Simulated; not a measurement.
# LuCl6LiCs2, a composed functional: a self-consistent calculation at fixed positions

Program: an electronic-structure code (development build), plane waves with its own PAW datasets. The cell is a known structure type with other elements put in, at an estimated volume. It was generated, and needn't be a real material.

## Input

Lengths are in Å, energies in eV and positions fractional. Keys for the starting density, mixing and convergence are left out.

```yaml
crystal:
  lattice:
    - [0.0, 5.197169, 5.197169]
    - [5.197169, 0.0, 5.197169]
    - [5.197169, 5.197169, 0.0]
  atoms:
    - { symbol: Lu, position: [0.0, 0.0, 0.0] }
    - { symbol: Cl, position: [0.74954, 0.25046, 0.25046] }
    - { symbol: Cl, position: [0.25046, 0.74954, 0.25046] }
    - { symbol: Cl, position: [0.25046, 0.74954, 0.74954] }
    - { symbol: Cl, position: [0.74954, 0.25046, 0.74954] }
    - { symbol: Cl, position: [0.25046, 0.25046, 0.74954] }
    - { symbol: Cl, position: [0.74954, 0.74954, 0.25046] }
    - { symbol: Li, position: [0.5, 0.5, 0.5] }
    - { symbol: Cs, position: [0.25, 0.25, 0.25] }
    - { symbol: Cs, position: [0.75, 0.75, 0.75] }
kpoints:
  mp_grid: { grid: [3, 3, 3], shift: [0.0, 0.0, 0.0] }
magnetization:
  spin_polarized: false
scf:
  occupations: { method: fermi_dirac, width: 0.0681 }
  lower_state_search: "off"
hamiltonian:
  pseudopotentials: { kind: paw }
  xc: { exchange: { slater: 0.38, b88: 0.62 }, correlation: lyp }
basis:
  ecutwfc: 420
```

## Result

- Free energy: -32408.0352 eV per cell, -3240.8035 eV per atom (its zero depends on the PAW datasets)
- Energy extrapolated to zero smearing: -32408.0352 eV per cell
- Valence electrons: 88
- k-points at the start of the run: 4
- Spin: not polarised

Electrons near each atom are the smooth valence density's integral over a sphere (radii in Å: Lu 1.40, Cl 1.28, Li 1.40, Cs 1.40). The spheres may overlap, only waves up to 11 Å⁻¹ are summed, and the values aren't ionic charges.

| Atom | Electrons |
|---|---|
| Lu 1 | 22.85 |
| Cl 2 | 6.23 |
| Cl 3 | 6.23 |
| Cl 4 | 6.23 |
| Cl 5 | 6.23 |
| Cl 6 | 6.23 |
| Cl 7 | 6.23 |
| Li 8 | 2.56 |
| Cs 9 | 6.67 |
| Cs 10 | 6.67 |

Long-wave Fourier components of the smooth valence density, as its integral over the cell times exp(-iG·r), in electrons:

| h k l | d, Å | Re | Im |
|---|---|---|---|
| 0 0 1 | 6.001 | 19.6 | 0.00 |
| 0 1 0 | 6.001 | 19.6 | 0.00 |
| 1 0 0 | 6.001 | 19.6 | 0.00 |
| 1 1 1 | 6.001 | 19.6 | 0.00 |
| 0 1 1 | 5.197 | 23.0 | 0.00 |
| 1 0 1 | 5.197 | 23.0 | 0.00 |
| 1 1 0 | 5.197 | 23.0 | 0.00 |
| 0 1 -1 | 3.675 | 20.3 | 0.00 |
| 1 0 -1 | 3.675 | 20.3 | 0.00 |
| 1 1 2 | 3.675 | 20.3 | 0.00 |
| 1 2 1 | 3.675 | 20.3 | 0.00 |
| 1 -1 0 | 3.675 | 20.3 | 0.00 |
| 2 1 1 | 3.675 | 20.3 | 0.00 |
| 0 1 2 | 3.134 | 15.7 | 0.00 |

This state isn't known to be the ground state.
